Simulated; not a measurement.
# BiCF5, a composed functional: a self-consistent calculation at fixed positions

Program: an electronic-structure code (development build), plane waves with its own PAW datasets. The cell is a crystal's, with a point defect. It was generated, and needn't be a real material.

## Input

Lengths are in Å, energies in eV and positions fractional. Keys for the starting density, mixing and convergence are left out.

```yaml
crystal:
  lattice:
    - [-0.012295, 4.032263, -0.128404]
    - [3.937872, -0.012305, -0.046044]
    - [2.044243, 2.237314, -6.949026]
  atoms:
    - { symbol: Bi, position: [0.990218, 0.996103, 0.001794] }
    - { symbol: C, position: [0.347173, 0.336604, 0.320893] }
    - { symbol: F, position: [0.60494, 0.109245, 0.790459] }
    - { symbol: F, position: [0.102571, 0.599477, 0.795055] }
    - { symbol: F, position: [0.585479, 0.300691, 0.387751] }
    - { symbol: F, position: [0.019382, 0.304462, 0.390999] }
    - { symbol: F, position: [0.436533, 0.440787, 0.112014] }
kpoints:
  mp_grid: { grid: [5, 5, 3], shift: [0.5, 0.0, 0.5] }
magnetization:
  spin_polarized: false
scf:
  occupations: { method: fermi_dirac }
  lower_state_search: "off"
hamiltonian:
  pseudopotentials: { kind: paw }
  xc: { exchange: { pbe: 0.43, rpw86: 0.57 }, correlation: pbe }
total_charge: 2
basis:
  ecutwfc: 420
```

## Result

- Free energy: -16760.5676 eV per cell, -2394.3668 eV per atom (its zero depends on the PAW datasets)
- Energy extrapolated to zero smearing: -16760.5468 eV per cell
- Valence electrons: 52
- k-points at the start of the run: 38
- Spin: not polarised

Electrons near each atom are the smooth valence density's integral over a sphere (radii in Å: Bi 1.40, C 1.06, F 0.96). The spheres may overlap, only waves up to 11 Å⁻¹ are summed, and the values aren't ionic charges.

| Atom | Electrons |
|---|---|
| Bi 1 | 12.18 |
| C 2 | 5.86 |
| F 3 | 6.47 |
| F 4 | 6.49 |
| F 5 | 6.89 |
| F 6 | 6.87 |
| F 7 | 6.68 |

Long-wave Fourier components of the smooth valence density, as its integral over the cell times exp(-iG·r), in electrons:

| h k l | d, Å | Re | Im |
|---|---|---|---|
| 0 0 1 | 6.850 | 9.66 | -2.45 |
| 1 0 1 | 3.932 | 3.65 | 2.01 |
| 0 1 1 | 3.808 | -1.49 | 14.6 |
| 1 0 0 | 3.796 | 3.51 | -1.13 |
| 0 1 0 | 3.760 | -1.35 | -15.0 |
| 0 0 2 | 3.425 | 0.38 | 12.6 |
| 1 0 2 | 3.122 | 5.66 | 5.98 |
| 0 1 2 | 3.018 | 16.3 | -0.35 |
| 0 1 -1 | 2.947 | 15.6 | 1.11 |
| 1 0 -1 | 2.927 | 5.29 | -5.47 |
| 1 -1 0 | 2.825 | 1.61 | 0.27 |
| 1 1 1 | 2.804 | 1.89 | 0.85 |
| 1 1 2 | 2.654 | 8.55 | -12.6 |
| 1 -1 1 | 2.638 | 8.70 | -12.8 |

This state isn't known to be the ground state.
